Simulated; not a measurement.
# Sr2TaO6, r2SCAN: a self-consistent calculation at fixed positions

Program: an electronic-structure code (development build), plane waves with its own PAW datasets. The cell is a crystal's, with a point defect. It was generated, and needn't be a real material.

## Input

Lengths are in Å, energies in eV and positions fractional. Keys for the starting density, mixing and convergence are left out.

```yaml
crystal:
  lattice:
    - [0.000634, 4.043921, 4.065692]
    - [4.026343, 0.007247, 4.05908]
    - [4.035368, 4.046333, -0.001778]
  atoms:
    - { symbol: Sr, position: [0.255507, 0.229333, 0.247623] }
    - { symbol: Sr, position: [0.743005, 0.751367, 0.753495] }
    - { symbol: Ta, position: [0.507145, 0.484437, 0.506961] }
    - { symbol: O, position: [0.739765, 0.239176, 0.286071] }
    - { symbol: O, position: [0.23872, 0.744245, 0.250838] }
    - { symbol: O, position: [0.256523, 0.754094, 0.748251] }
    - { symbol: O, position: [0.734894, 0.255905, 0.741204] }
    - { symbol: O, position: [0.256875, 0.253868, 0.765984] }
    - { symbol: O, position: [0.734821, 0.756417, 0.239826] }
kpoints:
  mp_grid: { grid: [4, 4, 4], shift: [0.5, 0.5, 0.5] }
magnetization:
  spin_polarized: false
scf:
  occupations: { method: gaussian, width: 0.0381 }
  lower_state_search: "off"
hamiltonian:
  pseudopotentials: { kind: paw }
  xc: r2scan
total_charge: 2
basis:
  ecutwfc: 500
```

## Result

- Free energy: -20480.8007 eV per cell, -2275.6445 eV per atom (its zero depends on the PAW datasets)
- Energy extrapolated to zero smearing: -20480.7926 eV per cell
- Valence electrons: 67
- k-points at the start of the run: 32
- Spin: not polarised

Electrons near each atom are the smooth valence density's integral over a sphere (radii in Å: Sr 1.40, Ta 1.40, O 0.95). The spheres may overlap, only waves up to 11 Å⁻¹ are summed, and the values aren't ionic charges.

| Atom | Electrons |
|---|---|
| Sr 1 | 7.89 |
| Sr 2 | 7.88 |
| Ta 3 | 11.98 |
| O 4 | 5.51 |
| O 5 | 5.34 |
| O 6 | 5.37 |
| O 7 | 5.52 |
| O 8 | 5.45 |
| O 9 | 5.40 |

Long-wave Fourier components of the smooth valence density, as its integral over the cell times exp(-iG·r), in electrons:

| h k l | d, Å | Re | Im |
|---|---|---|---|
| 0 0 1 | 4.676 | -9.56 | 0.53 |
| 1 1 1 | 4.673 | -11.6 | -0.08 |
| 1 0 0 | 4.672 | -11.1 | 0.44 |
| 0 1 0 | 4.662 | -7.91 | -0.93 |
| 1 1 0 | 4.063 | 6.25 | 0.88 |
| 1 0 1 | 4.042 | 6.18 | -2.77 |
| 0 1 1 | 4.030 | 6.39 | 0.36 |
| 2 1 1 | 2.867 | 6.72 | -1.81 |
| 1 0 -1 | 2.865 | 6.56 | -0.84 |
| 0 1 -1 | 2.864 | 6.16 | 2.86 |
| 1 2 1 | 2.859 | 6.26 | 3.57 |
| 1 1 2 | 2.857 | 6.42 | 0.35 |
| 1 -1 0 | 2.850 | 6.22 | -1.49 |
| 2 1 0 | 2.449 | -4.94 | 0.05 |

This state isn't known to be the ground state.
